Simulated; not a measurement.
# Cs4Se4P2, r2SCAN: a self-consistent calculation at fixed positions

Program: an electronic-structure code (development build), plane waves with its own PAW datasets. The cell is a known structure type with other elements put in, at an estimated volume. It was generated, and needn't be a real material.

## Input

Lengths are in Å, energies in eV and positions fractional. Keys for the starting density, mixing and convergence are left out.

```yaml
crystal:
  lattice:
    - [0.0, 0.0, 6.646845]
    - [7.433466, 0.0, 0.0]
    - [3.716733, 6.931464, -3.323422]
  atoms:
    - { symbol: Cs, position: [0.14753, 0.19177, 0.29506] }
    - { symbol: Cs, position: [0.85247, 0.80823, 0.70494] }
    - { symbol: Cs, position: [0.35247, 0.48683, 0.70494] }
    - { symbol: Cs, position: [0.64753, 0.51317, 0.29506] }
    - { symbol: Se, position: [0.89752, 0.29268, 0.79504] }
    - { symbol: Se, position: [0.10248, 0.70732, 0.20496] }
    - { symbol: Se, position: [0.60248, 0.08772, 0.20496] }
    - { symbol: Se, position: [0.39752, 0.91228, 0.79504] }
    - { symbol: P, position: [0.25, 0.0, 0.0] }
    - { symbol: P, position: [0.75, 0.0, 0.0] }
kpoints:
  mp_grid: { grid: [3, 3, 3], shift: [0.0, 0.0, 0.5] }
magnetization:
  spin_polarized: false
scf:
  occupations: { method: gaussian, width: 0.0433 }
  lower_state_search: "off"
hamiltonian:
  pseudopotentials: { kind: paw }
  xc: r2scan
basis:
  ecutwfc: 500
```

## Result

- Free energy: -46179.1104 eV per cell, -4617.9110 eV per atom (its zero depends on the PAW datasets)
- Energy extrapolated to zero smearing: -46179.0984 eV per cell
- Valence electrons: 110
- k-points at the start of the run: 8
- Spin: not polarised

Electrons near each atom are the smooth valence density's integral over a sphere (radii in Å: Cs 1.40, Se 1.40, P 1.39). The spheres may overlap, only waves up to 11 Å⁻¹ are summed, and the values aren't ionic charges.

| Atom | Electrons |
|---|---|
| Cs 1 | 6.71 |
| Cs 2 | 6.71 |
| Cs 3 | 6.71 |
| Cs 4 | 6.71 |
| Se 5 | 14.99 |
| Se 6 | 14.99 |
| Se 7 | 14.99 |
| Se 8 | 14.99 |
| P 9 | 4.18 |
| P 10 | 4.18 |

Long-wave Fourier components of the smooth valence density, as its integral over the cell times exp(-iG·r), in electrons:

| h k l | d, Å | Re | Im |
|---|---|---|---|
| 0 0 1 | 6.931 | 16.9 | 0.00 |
| 0 1 0 | 6.551 | 16.5 | 0.00 |
| 0 1 1 | 6.551 | 16.5 | 0.00 |
| 1 1 1 | 4.031 | 30.5 | 0.00 |
| 1 1 -1 | 4.031 | -30.5 | 0.00 |
| 1 -1 0 | 4.031 | -30.5 | 0.00 |
| 1 -1 -2 | 4.031 | 30.5 | 0.00 |
| 0 1 2 | 3.925 | 7.59 | 0.00 |
| 0 1 -1 | 3.925 | 7.59 | 0.00 |
| 0 2 1 | 3.717 | -38.7 | 0.00 |
| 0 0 2 | 3.466 | -48.9 | 0.00 |
| 2 0 -1 | 3.323 | 56.8 | 0.00 |
| 0 2 0 | 3.276 | -3.96 | 0.00 |
| 0 2 2 | 3.276 | -3.96 | 0.00 |

This state isn't known to be the ground state.
